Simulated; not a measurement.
# Se4Cu2Al2, PBE: a self-consistent calculation at fixed positions

Program: an electronic-structure code (development build), plane waves with its own PAW datasets. The cell is strained, with displaced atoms. It was generated, and needn't be a real material.

## Input

Lengths are in Å, energies in eV and positions fractional. Keys for the starting density, mixing and convergence are left out.

```yaml
crystal:
  lattice:
    - [0.017979, 5.494067, -0.002962]
    - [5.616371, 0.017979, -0.041594]
    - [2.857613, 2.758903, -5.449272]
  atoms:
    - { symbol: Se, position: [0.373494, 0.397136, 0.754196] }
    - { symbol: Se, position: [0.612788, 0.121583, 0.240759] }
    - { symbol: Se, position: [0.880937, 0.87994, 0.728595] }
    - { symbol: Se, position: [0.155009, 0.631313, 0.246142] }
    - { symbol: Cu, position: [0.013912, 0.001692, 0.997332], spin: 1, spin_axis: [0.83106, -0.46655, 0.30276] }
    - { symbol: Cu, position: [0.762241, 0.242414, 0.492298], spin: 1, spin_axis: [-0.75625, -0.28091, 0.59091] }
    - { symbol: Al, position: [0.521771, 0.507168, 0.997025] }
    - { symbol: Al, position: [0.245921, 0.746041, 0.512906] }
kpoints:
  mp_grid: { grid: [4, 4, 4], shift: [0.5, 0.5, 0.5] }
magnetization:
  noncollinear: true
  spin_orbit: false
scf:
  occupations: { method: fermi_dirac, width: 0.0213 }
hamiltonian:
  pseudopotentials: { kind: paw }
  xc: pbe
basis:
  ecutwfc: 420
```

## Result

- Free energy: -36206.1026 eV per cell, -4525.7628 eV per atom (its zero depends on the PAW datasets)
- Energy extrapolated to zero smearing: -36206.1026 eV per cell
- Valence electrons: 108
- k-points at the start of the run: 32
- Spin: spinor wavefunctions, with every site's spin moment under 0.01 μB

Electrons near each atom are the smooth valence density's integral over a sphere (radii in Å: Se 1.40, Cu 1.40, Al 1.40). The spheres may overlap, only waves up to 11 Å⁻¹ are summed, and the values aren't ionic charges.

| Atom | Electrons |
|---|---|
| Se 1 | 15.28 |
| Se 2 | 15.31 |
| Se 3 | 15.36 |
| Se 4 | 15.27 |
| Cu 5 | 18.56 |
| Cu 6 | 18.58 |
| Al 7 | 2.45 |
| Al 8 | 2.52 |

Long-wave Fourier components of the smooth valence density, as the integral over the cell of the density times exp(-iG·r), in electrons:

| h k l | d, Å | Re | Im |
|---|---|---|---|
| 0 0 1 | 5.426 | -0.34 | -0.50 |
| 0 1 1 | 5.018 | 12.1 | 12.2 |
| 0 1 0 | 4.958 | 15.9 | -13.9 |
| 1 0 1 | 4.904 | 11.2 | -14.7 |
| 1 0 0 | 4.900 | 14.5 | 11.3 |
| 1 1 1 | 3.940 | -0.31 | -1.22 |
| 1 -1 0 | 3.915 | 0.10 | 3.63 |
| 1 1 2 | 3.205 | 31.7 | -44.7 |
| 1 -1 -1 | 3.189 | 29.2 | -48.9 |
| 1 1 0 | 3.171 | 34.6 | 42.8 |
| 1 -1 1 | 3.160 | 28.2 | 42.6 |
| 0 1 2 | 3.062 | 18.9 | -18.1 |
| 1 0 2 | 3.023 | 18.6 | 14.2 |
| 0 1 -1 | 3.021 | 13.6 | 13.7 |

This state isn't known to be the ground state.
